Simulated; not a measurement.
# Cl8Cu2Li4, PBE: a self-consistent calculation at fixed positions

Program: an electronic-structure code (development build), plane waves with its own PAW datasets. The cell is a known structure type with other elements put in, then strained and with its atoms displaced. It was generated, and needn't be a real material.

## Input

Lengths are in Å, energies in eV and positions fractional. Keys for the starting density, mixing and convergence are left out.

```yaml
crystal:
  lattice:
    - [-0.000956, 6.20922, 0.001157]
    - [6.699105, -3.105642, 0.000542]
    - [-0.001036, -0.001155, -6.199718]
  atoms:
    - { symbol: Cl, position: [0.155316, 0.301796, 0.998893] }
    - { symbol: Cl, position: [0.353341, 0.704168, 0.492065] }
    - { symbol: Cl, position: [0.848523, 0.693482, 0.999747] }
    - { symbol: Cl, position: [0.64564, 0.29037, 0.490528] }
    - { symbol: Cl, position: [0.241473, 0.000469, 0.767906] }
    - { symbol: Cl, position: [0.264356, 0.998608, 0.271074] }
    - { symbol: Cl, position: [0.770559, 0.001649, 0.235965] }
    - { symbol: Cl, position: [0.722293, 0.996673, 0.73145] }
    - { symbol: Cu, position: [0.998021, 0.999964, 0.002839] }
    - { symbol: Cu, position: [0.502999, 0.996757, 0.498369] }
    - { symbol: Li, position: [0.356105, 0.709303, 0.993789] }
    - { symbol: Li, position: [0.150216, 0.288193, 0.502123] }
    - { symbol: Li, position: [0.63963, 0.286186, 5.6e-05] }
    - { symbol: Li, position: [0.857573, 0.717474, 0.50076] }
kpoints:
  mp_grid: { grid: [3, 3, 3], shift: [0.0, 0.5, 0.5] }
magnetization:
  spin_polarized: false
scf:
  occupations: { method: fermi_dirac }
  lower_state_search: "off"
hamiltonian:
  pseudopotentials: { kind: paw }
  xc: pbe
basis:
  ecutwfc: 420
```

## Result

- Free energy: -22713.5934 eV per cell, -1622.3995 eV per atom (its zero depends on the PAW datasets)
- Energy extrapolated to zero smearing: -22713.5202 eV per cell
- Valence electrons: 106
- k-points at the start of the run: 14
- Spin: not polarised

Electrons near each atom are the smooth valence density's integral over a sphere (radii in Å: Cl 1.28, Cu 1.40, Li 1.40). The spheres may overlap, only waves up to 11 Å⁻¹ are summed, and the values aren't ionic charges.

| Atom | Electrons |
|---|---|
| Cl 1 | 6.42 |
| Cl 2 | 6.50 |
| Cl 3 | 6.39 |
| Cl 4 | 6.49 |
| Cl 5 | 6.46 |
| Cl 6 | 6.49 |
| Cl 7 | 6.52 |
| Cl 8 | 6.55 |
| Cu 9 | 19.98 |
| Cu 10 | 20.44 |
| Li 11 | 2.28 |
| Li 12 | 2.27 |
| Li 13 | 2.29 |
| Li 14 | 2.27 |

Long-wave Fourier components of the smooth valence density, as its integral over the cell times exp(-iG·r), in electrons:

| h k l | d, Å | Re | Im |
|---|---|---|---|
| 0 1 0 | 6.699 | 50.4 | 0.35 |
| 0 0 1 | 6.200 | -0.23 | -0.97 |
| 1 -1 0 | 5.634 | -0.46 | 0.70 |
| 1 0 0 | 5.633 | -0.98 | 0.22 |
| 0 1 -1 | 4.551 | -0.85 | -0.05 |
| 0 1 1 | 4.549 | -1.23 | -0.75 |
| 1 0 -1 | 4.170 | 39.0 | 0.42 |
| 1 -1 -1 | 4.170 | 39.3 | -0.34 |
| 1 -1 1 | 4.169 | 39.2 | -1.07 |
| 1 0 1 | 4.168 | 39.5 | -0.74 |
| 1 -2 0 | 3.626 | -0.40 | 1.09 |
| 1 1 0 | 3.625 | -0.69 | 0.46 |
| 0 2 0 | 3.349 | 26.5 | 0.37 |
| 1 -2 1 | 3.130 | 21.8 | -0.99 |

This state isn't known to be the ground state.
